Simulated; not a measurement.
# Bi2Ba2H2, PBE: a self-consistent calculation at fixed positions

Program: an electronic-structure code (development build), plane waves with its own PAW datasets. The cell is a known structure type with other elements put in, then strained and with its atoms displaced. It was generated, and needn't be a real material.

## Input

Lengths are in Å, energies in eV and positions fractional. Keys for the starting density, mixing and convergence are left out.

```yaml
crystal:
  lattice:
    - [4.562926, 0.00297, -4.0e-05]
    - [0.00297, 4.569195, 0.001575]
    - [-6.6e-05, 0.00259, 7.498233]
  atoms:
    - { symbol: Bi, position: [0.245609, 0.235604, 0.656709] }
    - { symbol: Bi, position: [0.737529, 0.765981, 0.346854] }
    - { symbol: Ba, position: [0.201822, 0.295159, 0.169975] }
    - { symbol: Ba, position: [0.754169, 0.770378, 0.829674] }
    - { symbol: H, position: [0.780373, 0.238566, 0.038962] }
    - { symbol: H, position: [0.248664, 0.747157, 0.993711] }
kpoints:
  mp_grid: { grid: [4, 4, 3], shift: [0.0, 0.0, 0.0] }
magnetization:
  spin_polarized: false
scf:
  occupations: { method: fermi_dirac }
  lower_state_search: "off"
hamiltonian:
  pseudopotentials: { kind: paw }
  xc: pbe
basis:
  ecutwfc: 420
```

## Result

- Free energy: -36725.0373 eV per cell, -6120.8396 eV per atom (its zero depends on the PAW datasets)
- Energy extrapolated to zero smearing: -36724.9377 eV per cell
- Valence electrons: 52
- k-points at the start of the run: 26
- Spin: not polarised

Electrons near each atom are the smooth valence density's integral over a sphere (radii in Å: Bi 1.40, Ba 1.40, H 0.66). The spheres may overlap, only waves up to 11 Å⁻¹ are summed, and the values aren't ionic charges.

| Atom | Electrons |
|---|---|
| Bi 1 | 12.82 |
| Bi 2 | 12.81 |
| Ba 3 | 7.46 |
| Ba 4 | 7.42 |
| H 5 | 0.65 |
| H 6 | 0.63 |

Long-wave Fourier components of the smooth valence density, as its integral over the cell times exp(-iG·r), in electrons:

| h k l | d, Å | Re | Im |
|---|---|---|---|
| 0 0 1 | 7.498 | -5.25 | -0.03 |
| 0 1 0 | 4.569 | 1.26 | 0.16 |
| 1 0 0 | 4.563 | 1.55 | 0.20 |
| 0 1 1 | 3.903 | 6.14 | 1.66 |
| 0 1 -1 | 3.901 | -8.92 | -1.82 |
| 1 0 -1 | 3.898 | -6.80 | 0.27 |
| 1 0 1 | 3.898 | 9.30 | -0.48 |
| 0 0 2 | 3.749 | -10.5 | -0.23 |
| 1 1 0 | 3.231 | -23.0 | -0.35 |
| 1 -1 0 | 3.227 | 22.3 | 3.72 |
| 1 1 1 | 2.968 | 7.40 | 0.40 |
| 1 1 -1 | 2.967 | 6.60 | 0.72 |
| 1 -1 -1 | 2.964 | -10.1 | -0.06 |
| 1 -1 1 | 2.963 | -4.28 | 1.52 |

This state isn't known to be the ground state.
